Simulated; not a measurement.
# Mn3Rh3As3, r2SCAN with spin-orbit coupling: a self-consistent calculation at fixed positions

Program: an electronic-structure code (development build), plane waves with its own PAW datasets. The cell is strained, with displaced atoms. It was generated, and needn't be a real material.

## Input

Lengths are in Å, energies in eV and positions fractional. Keys for the starting density, mixing and convergence are left out.

```yaml
crystal:
  lattice:
    - [6.631727, 0.079237, -0.106871]
    - [-3.247242, 5.503496, -0.108964]
    - [-0.061234, -0.107445, 3.696183]
  atoms:
    - { symbol: Mn, position: [0.580822, 0.998123, 0.508869] }
    - { symbol: Mn, position: [0.430504, 0.423753, 0.473507] }
    - { symbol: Mn, position: [0.002066, 0.574992, 0.481589] }
    - { symbol: Rh, position: [0.251463, 0.025585, 0.975522] }
    - { symbol: Rh, position: [0.747432, 0.742462, 0.986619] }
    - { symbol: Rh, position: [0.965211, 0.244001, 0.992737] }
    - { symbol: As, position: [0.024134, 0.039781, 0.49919] }
    - { symbol: As, position: [0.317079, 0.674067, 0.031791] }
    - { symbol: As, position: [0.677918, 0.341838, 0.95143] }
kpoints:
  mp_grid: { grid: [3, 3, 5], shift: [0.5, 0.0, 0.5] }
magnetization:
  noncollinear: true
  spin_orbit: true
scf:
  occupations: { method: gaussian, width: 0.0392 }
hamiltonian:
  pseudopotentials: { kind: paw_fr }
  xc: r2scan
basis:
  ecutwfc: 500
```

## Result

- Free energy: -45515.3022 eV per cell, -5057.2558 eV per atom (its zero depends on the PAW datasets)
- Energy extrapolated to zero smearing: -45515.2976 eV per cell
- Valence electrons: 141
- k-points at the start of the run: 23
- Spin: spinor wavefunctions, with every site's spin moment under 0.01 μB

Electrons near each atom are the smooth valence density's integral over a sphere (radii in Å: Mn 1.40, Rh 1.40, As 1.40). The spheres may overlap, only waves up to 11 Å⁻¹ are summed, and the values aren't ionic charges.

| Atom | Electrons |
|---|---|
| Mn 1 | 14.29 |
| Mn 2 | 14.28 |
| Mn 3 | 14.31 |
| Rh 4 | 16.50 |
| Rh 5 | 16.37 |
| Rh 6 | 16.67 |
| As 7 | 14.64 |
| As 8 | 14.29 |
| As 9 | 14.62 |

Long-wave Fourier components of the smooth valence density, as the integral over the cell of the density times exp(-iG·r), in electrons:

| h k l | d, Å | Re | Im |
|---|---|---|---|
| 1 0 0 | 5.745 | 5.52 | 1.75 |
| 1 -1 0 | 5.630 | 2.25 | -0.08 |
| 0 1 0 | 5.535 | 3.55 | -4.86 |
| 0 0 1 | 3.690 | 13.0 | 2.01 |
| 2 -1 0 | 3.314 | 1.26 | 3.38 |
| 1 1 0 | 3.256 | 7.59 | -9.04 |
| 1 -2 0 | 3.193 | 9.63 | 1.83 |
| 1 0 -1 | 3.189 | 5.30 | 3.39 |
| 0 1 -1 | 3.155 | -5.19 | -2.77 |
| 1 -1 1 | 3.090 | 1.85 | -2.44 |
| 1 -1 -1 | 3.083 | -7.20 | -1.50 |
| 1 0 1 | 3.027 | -4.86 | 2.76 |
| 0 1 1 | 2.992 | 2.68 | 5.41 |
| 2 0 0 | 2.872 | 7.39 | -0.20 |

A later search on this cell and these settings reached a state 781 meV per atom lower, so the state above isn't the ground state.
